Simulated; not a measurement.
# Fe4Na4O8, PBE: a self-consistent calculation at fixed positions

Program: an electronic-structure code (development build), plane waves with its own PAW datasets. The cell is strained, with displaced atoms. It was generated, and needn't be a real material.

## Input

Lengths are in Å, energies in eV and positions fractional. Keys for the starting density, mixing and convergence are left out.

```yaml
crystal:
  lattice:
    - [5.486783, 0.003063, 0.009216]
    - [0.003853, 6.917206, -0.009051]
    - [0.008737, -0.00682, 5.23252]
  atoms:
    - { symbol: Fe, position: [0.077286, 0.120929, 0.008536] }
    - { symbol: Fe, position: [0.951018, 0.871486, 0.499499] }
    - { symbol: Fe, position: [0.467603, 0.621728, 0.484025] }
    - { symbol: Fe, position: [0.584987, 0.351588, 0.987341] }
    - { symbol: Na, position: [0.430708, 0.153338, 0.473424] }
    - { symbol: Na, position: [0.566742, 0.853482, 0.999566] }
    - { symbol: Na, position: [0.071608, 0.647739, 0.996726] }
    - { symbol: Na, position: [0.896973, 0.336201, 0.47304] }
    - { symbol: O, position: [0.046785, 0.082533, 0.302634] }
    - { symbol: O, position: [0.966769, 0.910863, 0.807878] }
    - { symbol: O, position: [0.460385, 0.572277, 0.848645] }
    - { symbol: O, position: [0.541005, 0.442808, 0.325249] }
    - { symbol: O, position: [0.402885, 0.173001, 0.927136] }
    - { symbol: O, position: [0.608753, 0.84271, 0.4271] }
    - { symbol: O, position: [0.089537, 0.632738, 0.412784] }
    - { symbol: O, position: [0.896573, 0.326551, 0.94933] }
kpoints:
  mp_grid: { grid: [4, 3, 4], shift: [0.0, 0.5, 0.0] }
magnetization:
  spin_polarized: false
scf:
  occupations: { method: fermi_dirac }
  lower_state_search: "off"
hamiltonian:
  pseudopotentials: { kind: paw }
  xc: pbe
basis:
  ecutwfc: 420
```

## Result

- Free energy: -28404.0488 eV per cell, -1775.2530 eV per atom (its zero depends on the PAW datasets)
- Energy extrapolated to zero smearing: -28403.8398 eV per cell
- Valence electrons: 148
- k-points at the start of the run: 26
- Spin: not polarised

Electrons near each atom are the smooth valence density's integral over a sphere (radii in Å: Fe 1.40, Na 1.40, O 0.95). The spheres may overlap, only waves up to 11 Å⁻¹ are summed, and the values aren't ionic charges.

| Atom | Electrons |
|---|---|
| Fe 1 | 17.82 |
| Fe 2 | 17.19 |
| Fe 3 | 17.62 |
| Fe 4 | 17.79 |
| Na 5 | 8.43 |
| Na 6 | 8.46 |
| Na 7 | 8.53 |
| Na 8 | 8.53 |
| O 9 | 5.91 |
| O 10 | 5.80 |
| O 11 | 5.66 |
| O 12 | 5.93 |
| O 13 | 5.82 |
| O 14 | 5.70 |
| O 15 | 5.60 |
| O 16 | 5.77 |

Long-wave Fourier components of the smooth valence density, as its integral over the cell times exp(-iG·r), in electrons:

| h k l | d, Å | Re | Im |
|---|---|---|---|
| 0 1 0 | 6.917 | 0.51 | -2.13 |
| 1 0 0 | 5.487 | -0.69 | 3.52 |
| 0 0 1 | 5.232 | 1.64 | -5.16 |
| 1 1 0 | 4.301 | 27.8 | -2.29 |
| 1 -1 0 | 4.296 | 26.3 | -5.15 |
| 0 1 -1 | 4.178 | 3.65 | -26.5 |
| 0 1 1 | 4.168 | -0.46 | -24.8 |
| 1 0 1 | 3.793 | 0.05 | -3.74 |
| 1 0 -1 | 3.780 | 1.47 | -2.26 |
| 0 2 0 | 3.459 | -9.15 | -1.74 |
| 1 -1 1 | 3.327 | -2.43 | -7.80 |
| 1 1 1 | 3.324 | -5.39 | -6.92 |
| 1 1 -1 | 3.321 | 4.90 | -8.93 |
| 1 -1 -1 | 3.313 | -6.24 | -8.56 |

This state isn't known to be the ground state.
